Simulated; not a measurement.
# TmSi2Ni2, a composed functional: a self-consistent calculation at fixed positions

Program: an electronic-structure code (development build), plane waves with its own PAW datasets. The cell is a known structure type with other elements put in, at an estimated volume. It was generated, and needn't be a real material.

## Input

Lengths are in Å, energies in eV and positions fractional. Keys for the starting density, mixing and convergence are left out.

```yaml
crystal:
  lattice:
    - [0.0, 4.032988, 0.0]
    - [4.032988, 0.0, 0.0]
    - [2.016494, 2.016494, -4.704386]
  atoms:
    - { symbol: Tm, position: [0.0, 0.0, 0.0] }
    - { symbol: Si, position: [0.375, 0.375, 0.25] }
    - { symbol: Si, position: [0.625, 0.625, 0.75] }
    - { symbol: Ni, position: [0.75, 0.25, 0.5] }
    - { symbol: Ni, position: [0.25, 0.75, 0.5] }
kpoints:
  mp_grid: { grid: [5, 5, 4], shift: [0.0, 0.0, 0.0] }
magnetization:
  spin_polarized: false
scf:
  occupations: { method: fermi_dirac }
  lower_state_search: "off"
hamiltonian:
  pseudopotentials: { kind: paw }
  xc:
    exchange: { pbe: { weight: 1.0, kappa: 1.069, mu: 0.206 } }
    correlation: { pbe: { weight: 1.0, beta: 0.0851 } }
basis:
  ecutwfc: 420
```

## Result

- Free energy: -25826.4108 eV per cell, -5165.2822 eV per atom (its zero depends on the PAW datasets)
- Energy extrapolated to zero smearing: -25826.1867 eV per cell
- Valence electrons: 67
- k-points at the start of the run: 33
- Spin: not polarised

Electrons near each atom are the smooth valence density's integral over a sphere (radii in Å: Tm 1.40, Si 1.40, Ni 1.38). The spheres may overlap, only waves up to 11 Å⁻¹ are summed, and the values aren't ionic charges.

| Atom | Electrons |
|---|---|
| Tm 1 | 20.85 |
| Si 2 | 3.70 |
| Si 3 | 3.70 |
| Ni 4 | 17.87 |
| Ni 5 | 17.87 |

Long-wave Fourier components of the smooth valence density, as its integral over the cell times exp(-iG·r), in electrons:

| h k l | d, Å | Re | Im |
|---|---|---|---|
| 0 0 1 | 4.704 | -12.6 | 0.00 |
| 0 1 0 | 3.707 | 15.1 | 0.00 |
| 0 1 1 | 3.707 | 15.1 | 0.00 |
| 1 0 0 | 3.707 | 15.1 | 0.00 |
| 1 0 1 | 3.707 | 15.1 | 0.00 |
| 1 1 1 | 2.852 | -9.47 | 0.00 |
| 1 -1 0 | 2.852 | -9.47 | 0.00 |
| 0 1 2 | 2.476 | 14.6 | 0.00 |
| 0 1 -1 | 2.476 | 14.6 | 0.00 |
| 1 0 2 | 2.476 | 14.6 | 0.00 |
| 1 0 -1 | 2.476 | 14.6 | 0.00 |
| 1 1 0 | 2.439 | 37.9 | 0.00 |
| 1 1 2 | 2.439 | 37.9 | 0.00 |
| 1 -1 1 | 2.439 | 37.9 | 0.00 |

This state isn't known to be the ground state.
